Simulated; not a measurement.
# O8Co2Mn4, PBE +U: a self-consistent calculation at fixed positions

Program: an electronic-structure code (development build), plane waves with its own PAW datasets. The cell is a known structure type with other elements put in, at an estimated volume. It was generated, and needn't be a real material.

## Input

Lengths are in Å, energies in eV and positions fractional. Keys for the starting density, mixing and convergence are left out.

```yaml
crystal:
  lattice:
    - [0.0, 4.19682966, 4.19682966]
    - [4.19682966, 0.0, 4.19682966]
    - [4.19682966, 4.19682966, 0.0]
  atoms:
    - { symbol: O, position: [0.26271, 0.26271, 0.26271], spin: 0.0 }
    - { symbol: O, position: [0.28813, 0.73729, 0.73729], spin: 0.0 }
    - { symbol: O, position: [0.26271, 0.26271, 0.71187], spin: 0.0 }
    - { symbol: O, position: [0.73729, 0.28813, 0.73729], spin: 0.0 }
    - { symbol: O, position: [0.71187, 0.26271, 0.26271], spin: 0.0 }
    - { symbol: O, position: [0.73729, 0.73729, 0.73729], spin: 0.0 }
    - { symbol: O, position: [0.26271, 0.71187, 0.26271], spin: 0.0 }
    - { symbol: O, position: [0.73729, 0.73729, 0.28813], spin: 0.0 }
    - { symbol: Co, position: [0.375, 0.375, 0.375], spin: 3.0 }
    - { symbol: Co, position: [0.625, 0.625, 0.625], spin: 3.0 }
    - { symbol: Mn, position: [0.0, 0.0, 0.0], spin: -4.5 }
    - { symbol: Mn, position: [0.5, 0.0, 0.0], spin: -4.5 }
    - { symbol: Mn, position: [0.0, 0.0, 0.5], spin: -4.5 }
    - { symbol: Mn, position: [0.0, 0.5, 0.0], spin: -4.5 }
kpoints:
  mp_grid: { grid: [4, 4, 4], shift: [0.0, 0.0, 0.0] }
magnetization:
  spin_polarized: true
scf:
  occupations: { method: fermi_dirac }
hamiltonian:
  pseudopotentials: { kind: paw }
  xc: pbe
  hubbard: { projectors: atomic, sites: [{ species: Mn, l: d, u_eff: 2.12 }] }
basis:
  ecutwfc: 420
```

## Result

- Free energy: -30376.4579 eV per cell, -2169.7470 eV per atom (its zero depends on the PAW datasets)
- Energy extrapolated to zero smearing: -30376.4074 eV per cell
- Valence electrons: 142
- k-points at the start of the run: 8
- Spin: collinear
- Total spin moment of the cell: about -10.4 μB

Electrons near each atom are the smooth valence density's integral over a sphere (radii in Å: O 0.95, Co 1.39, Mn 1.40). The spheres may overlap, only waves up to 11 Å⁻¹ are summed, and the values aren't ionic charges. The spin moments are the program's own, from other spheres that don't overlap.

| Atom | Electrons | Spin moment, μB |
|---|---|---|
| O 1 | 5.80 | 0.16 |
| O 2 | 5.80 | 0.16 |
| O 3 | 5.80 | 0.16 |
| O 4 | 5.80 | 0.16 |
| O 5 | 5.80 | 0.16 |
| O 6 | 5.80 | 0.16 |
| O 7 | 5.80 | 0.16 |
| O 8 | 5.80 | 0.16 |
| Co 9 | 20.06 | 2.29 |
| Co 10 | 20.06 | 2.29 |
| Mn 11 | 14.14 | -3.94 |
| Mn 12 | 14.14 | -3.94 |
| Mn 13 | 14.14 | -3.94 |
| Mn 14 | 14.14 | -3.94 |

Long-wave Fourier components of the smooth valence density, as its integral over the cell times exp(-iG·r), in electrons:

| h k l | d, Å | Re | Im |
|---|---|---|---|
| 0 0 1 | 4.846 | -0.71 | 0.00 |
| 0 1 0 | 4.846 | -0.71 | 0.00 |
| 1 0 0 | 4.846 | -0.71 | 0.00 |
| 1 1 1 | 4.846 | 0.71 | 0.00 |
| 0 1 -1 | 2.968 | 25.4 | 0.00 |
| 1 0 -1 | 2.968 | 25.4 | 0.00 |
| 1 1 2 | 2.968 | -25.4 | 0.00 |
| 1 2 1 | 2.968 | -25.4 | 0.00 |
| 1 -1 0 | 2.968 | 25.4 | 0.00 |
| 2 1 1 | 2.968 | -25.4 | 0.00 |
| 0 1 2 | 2.531 | 35.7 | 0.00 |
| 0 2 1 | 2.531 | 35.7 | 0.00 |
| 1 0 2 | 2.531 | 35.7 | 0.00 |
| 1 2 2 | 2.531 | 35.7 | 0.00 |

This state isn't known to be the ground state.
